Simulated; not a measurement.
# As2Ge2, PBE: a self-consistent calculation at fixed positions

Program: an electronic-structure code (development build), plane waves with its own PAW datasets. The cell is a known structure type with other elements put in, then strained and with its atoms displaced. It was generated, and needn't be a real material.

## Input

Lengths are in Å, energies in eV and positions fractional. Keys for the starting density, mixing and convergence are left out.

```yaml
crystal:
  lattice:
    - [2.048889, 3.540406, -0.023881]
    - [-2.037403, 3.533775, -0.031825]
    - [0.01052, -0.04259, 5.417163]
  atoms:
    - { symbol: As, position: [0.991217, 0.073041, 0.960266] }
    - { symbol: As, position: [0.023086, 0.983263, 0.466633] }
    - { symbol: Ge, position: [0.326826, 0.358601, 0.253792] }
    - { symbol: Ge, position: [0.660405, 0.645414, 0.817876] }
kpoints:
  mp_grid: { grid: [5, 5, 4], shift: [0.5, 0.5, 0.5] }
magnetization:
  spin_polarized: false
scf:
  occupations: { method: fermi_dirac }
  lower_state_search: "off"
hamiltonian:
  pseudopotentials: { kind: paw }
  xc: pbe
basis:
  ecutwfc: 420
```

## Result

- Free energy: -18299.9726 eV per cell, -4574.9931 eV per atom (its zero depends on the PAW datasets)
- Energy extrapolated to zero smearing: -18299.9472 eV per cell
- Valence electrons: 58
- k-points at the start of the run: 50
- Spin: not polarised

Electrons near each atom are the smooth valence density's integral over a sphere (radii in Å: As 1.40, Ge 1.40). The spheres may overlap, only waves up to 11 Å⁻¹ are summed, and the values aren't ionic charges.

| Atom | Electrons |
|---|---|
| As 1 | 14.34 |
| As 2 | 14.07 |
| Ge 3 | 12.84 |
| Ge 4 | 13.06 |

Long-wave Fourier components of the smooth valence density, as its integral over the cell times exp(-iG·r), in electrons:

| h k l | d, Å | Re | Im |
|---|---|---|---|
| 0 0 1 | 5.417 | 4.61 | -0.58 |
| 1 0 0 | 3.543 | 11.5 | -1.38 |
| 1 1 0 | 3.537 | 13.4 | -5.00 |
| 0 1 0 | 3.533 | 7.88 | -3.56 |
| 1 1 -1 | 2.983 | -20.1 | -8.30 |
| 0 1 -1 | 2.975 | 9.73 | -2.88 |
| 1 0 -1 | 2.971 | 14.3 | 5.28 |
| 1 0 1 | 2.959 | -18.3 | 5.65 |
| 0 1 1 | 2.944 | -16.3 | -1.17 |
| 1 1 1 | 2.940 | 15.7 | -6.32 |
| 0 0 2 | 2.708 | 1.82 | 15.6 |
| 1 1 -2 | 2.167 | 11.3 | -9.71 |
| 0 1 -2 | 2.161 | 24.1 | -2.98 |
| 1 0 -2 | 2.156 | 24.4 | -1.65 |

This state isn't known to be the ground state.
